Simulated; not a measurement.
# Mo4Si4Te4Ga, PBE: a self-consistent calculation at fixed positions

Program: an electronic-structure code (development build), plane waves with its own PAW datasets. The cell is a known structure type with other elements put in, at an estimated volume. It was generated, and needn't be a real material.

## Input

Lengths are in Å, energies in eV and positions fractional. Keys for the starting density, mixing and convergence are left out.

```yaml
crystal:
  lattice:
    - [0.0, 5.122677, 5.122677]
    - [5.122677, 0.0, 5.122677]
    - [5.122677, 5.122677, 0.0]
  atoms:
    - { symbol: Mo, position: [0.4025, 0.4025, 0.4025] }
    - { symbol: Mo, position: [0.7925, 0.4025, 0.4025] }
    - { symbol: Mo, position: [0.4025, 0.4025, 0.7925] }
    - { symbol: Mo, position: [0.4025, 0.7925, 0.4025] }
    - { symbol: Si, position: [0.6338, 0.6338, 0.6338] }
    - { symbol: Si, position: [0.0986, 0.6338, 0.6338] }
    - { symbol: Si, position: [0.6338, 0.6338, 0.0986] }
    - { symbol: Si, position: [0.6338, 0.0986, 0.6338] }
    - { symbol: Te, position: [0.1372, 0.1372, 0.1372] }
    - { symbol: Te, position: [0.5884, 0.1372, 0.1372] }
    - { symbol: Te, position: [0.1372, 0.1372, 0.5884] }
    - { symbol: Te, position: [0.1372, 0.5884, 0.1372] }
    - { symbol: Ga, position: [0.0, 0.0, 0.0] }
kpoints:
  mp_grid: { grid: [3, 3, 3], shift: [0.0, 0.0, 0.0] }
magnetization:
  spin_polarized: false
scf:
  occupations: { method: fermi_dirac, width: 0.1166 }
  lower_state_search: "off"
hamiltonian:
  pseudopotentials: { kind: paw }
  xc: pbe
basis:
  ecutwfc: 420
```

## Result

- Free energy: -54065.8592 eV per cell, -4158.9122 eV per atom (its zero depends on the PAW datasets)
- Energy extrapolated to zero smearing: -54065.6826 eV per cell
- Valence electrons: 149
- k-points at the start of the run: 4
- Spin: not polarised

Electrons near each atom are the smooth valence density's integral over a sphere (radii in Å: Mo 1.40, Si 1.40, Te 1.40, Ga 1.40). The spheres may overlap, only waves up to 11 Å⁻¹ are summed, and the values aren't ionic charges.

| Atom | Electrons |
|---|---|
| Mo 1 | 12.97 |
| Mo 2 | 12.97 |
| Mo 3 | 12.97 |
| Mo 4 | 12.97 |
| Si 5 | 3.42 |
| Si 6 | 3.42 |
| Si 7 | 3.42 |
| Si 8 | 3.42 |
| Te 9 | 14.33 |
| Te 10 | 14.33 |
| Te 11 | 14.33 |
| Te 12 | 14.33 |
| Ga 13 | 12.58 |

Long-wave Fourier components of the smooth valence density, as its integral over the cell times exp(-iG·r), in electrons:

| h k l | d, Å | Re | Im |
|---|---|---|---|
| 0 0 1 | 5.915 | -2.84 | -28.1 |
| 0 1 0 | 5.915 | -2.84 | -28.1 |
| 1 0 0 | 5.915 | -2.84 | -28.1 |
| 1 1 1 | 5.915 | -2.84 | 28.1 |
| 0 1 1 | 5.123 | 17.5 | 0.00 |
| 1 0 1 | 5.123 | 17.5 | 0.00 |
| 1 1 0 | 5.123 | 17.5 | 0.00 |
| 1 2 1 | 3.622 | 15.1 | 0.00 |
| 2 1 1 | 3.622 | 15.1 | 0.00 |
| 0 1 -1 | 3.622 | 15.1 | 0.00 |
| 1 0 -1 | 3.622 | 15.1 | 0.00 |
| 1 1 2 | 3.622 | 15.1 | 0.00 |
| 1 -1 0 | 3.622 | 15.1 | 0.00 |
| 0 1 2 | 3.089 | 2.62 | -20.4 |

This state isn't known to be the ground state.
